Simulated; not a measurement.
# S2CaRh, PBEsol: a self-consistent calculation at fixed positions

Program: an electronic-structure code (development build), plane waves with its own PAW datasets. The cell is a known structure type with other elements put in, then strained and with its atoms displaced. It was generated, and needn't be a real material.

## Input

Lengths are in Å, energies in eV and positions fractional. Keys for the starting density, mixing and convergence are left out.

```yaml
crystal:
  lattice:
    - [3.874527, 0.12402, -0.142961]
    - [-1.82986, 3.287617, 0.021217]
    - [-2.146474, 0.955063, 6.782681]
  atoms:
    - { symbol: S, position: [0.356159, 0.77122, 0.700207] }
    - { symbol: S, position: [0.751624, 0.223067, 0.293531] }
    - { symbol: Ca, position: [0.507435, 0.477427, 0.492767] }
    - { symbol: Rh, position: [0.976641, 0.059021, 0.99991] }
kpoints:
  mp_grid: { grid: [5, 5, 3], shift: [0.5, 0.5, 0.0] }
magnetization:
  spin_polarized: false
scf:
  occupations: { method: fermi_dirac }
  lower_state_search: "off"
hamiltonian:
  pseudopotentials: { kind: paw }
  xc: pbesol
basis:
  ecutwfc: 420
```

## Result

- Free energy: -9902.8089 eV per cell, -2475.7022 eV per atom (its zero depends on the PAW datasets)
- Energy extrapolated to zero smearing: -9902.7052 eV per cell
- Valence electrons: 39
- k-points at the start of the run: 38
- Spin: not polarised

Electrons near each atom are the smooth valence density's integral over a sphere (radii in Å: S 1.32, Ca 1.40, Rh 1.40). The spheres may overlap, only waves up to 11 Å⁻¹ are summed, and the values aren't ionic charges.

| Atom | Electrons |
|---|---|
| S 1 | 5.27 |
| S 2 | 5.24 |
| Ca 3 | 8.83 |
| Rh 4 | 15.58 |

Long-wave Fourier components of the smooth valence density, as its integral over the cell times exp(-iG·r), in electrons:

| h k l | d, Å | Re | Im |
|---|---|---|---|
| 0 0 1 | 6.713 | 3.75 | -0.43 |
| 0 0 2 | 3.356 | 12.6 | 0.37 |
| 1 0 0 | 3.346 | 3.34 | 2.65 |
| 1 0 -1 | 3.333 | 12.8 | 2.92 |
| 0 1 0 | 3.312 | 5.56 | -4.98 |
| 1 -1 -1 | 3.240 | 6.43 | 5.96 |
| 0 1 1 | 3.148 | 10.5 | -3.12 |
| 1 -1 0 | 3.056 | 10.0 | 6.13 |
| 0 1 -1 | 2.820 | 18.8 | -3.16 |
| 1 -1 -2 | 2.796 | 16.7 | 2.28 |
| 1 0 1 | 2.742 | 19.1 | 0.06 |
| 1 0 -2 | 2.721 | 7.78 | 0.85 |
| 0 1 2 | 2.540 | 5.45 | -4.36 |
| 1 -1 1 | 2.475 | 3.42 | 4.95 |

This state isn't known to be the ground state.
